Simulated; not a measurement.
# OF, r2SCAN: a self-consistent calculation at fixed positions

Program: an electronic-structure code (development build), plane waves with its own PAW datasets. The system is an isolated atom, molecule or cluster in a periodic box.

## Input

Lengths are in Å, energies in eV and positions fractional. Keys for the starting density, mixing and convergence are left out.

```yaml
crystal:
  lattice:
    - [9.71491, 0.0, 0.0]
    - [0.0, 11.180114, 0.0]
    - [0.0, 0.0, 11.372576]
  atoms:
    - { symbol: O, position: [0.27357, 0.240997, 0.249639] }
    - { symbol: F, position: [0.358787, 0.156446, 0.186911] }
kpoints:
  mp_grid: { grid: [1, 1, 1], shift: [0.0, 0.0, 0.0] }
magnetization:
  spin_polarized: false
scf:
  occupations: { method: fermi_dirac, width: 0.0145 }
  lower_state_search: "off"
hamiltonian:
  pseudopotentials: { kind: paw }
  xc: r2scan
basis:
  ecutwfc: 500
```

## Result

- Free energy: -1370.6777 eV per cell, -685.3388 eV per atom (its zero depends on the PAW datasets)
- Energy extrapolated to zero smearing: -1370.6614 eV per cell
- Valence electrons: 13
- k-points at the start of the run: 1
- Spin: not polarised

Electrons near each atom are the smooth valence density's integral over a sphere (radii in Å: O 0.95, F 0.96). The spheres may overlap, only waves up to 11 Å⁻¹ are summed, and the values aren't ionic charges.

| Atom | Electrons |
|---|---|
| O 1 | 5.32 |
| F 2 | 6.59 |

Long-wave Fourier components of the smooth valence density, as its integral over the cell times exp(-iG·r), in electrons:

| h k l | d, Å | Re | Im |
|---|---|---|---|
| 0 0 1 | 11.373 | 2.66 | -12.2 |
| 0 1 0 | 11.180 | 4.12 | -11.5 |
| 1 0 0 | 9.715 | -5.14 | -11.0 |
| 0 1 1 | 7.973 | -9.40 | -5.92 |
| 0 1 -1 | 7.973 | 12.2 | 1.58 |
| 1 0 1 | 7.387 | -11.9 | 2.70 |
| 1 0 -1 | 7.387 | 8.72 | -6.71 |
| 1 1 0 | 7.333 | -12.2 | 1.15 |
| 1 -1 0 | 7.333 | 7.49 | -7.50 |
| 1 1 1 | 6.163 | -1.44 | 11.7 |
| 1 1 -1 | 6.163 | -3.59 | -11.2 |
| 1 -1 1 | 6.163 | -6.10 | -9.55 |
| 1 -1 -1 | 6.163 | 7.62 | 4.76 |
| 0 0 2 | 5.686 | -9.92 | -4.61 |

This state isn't known to be the ground state.
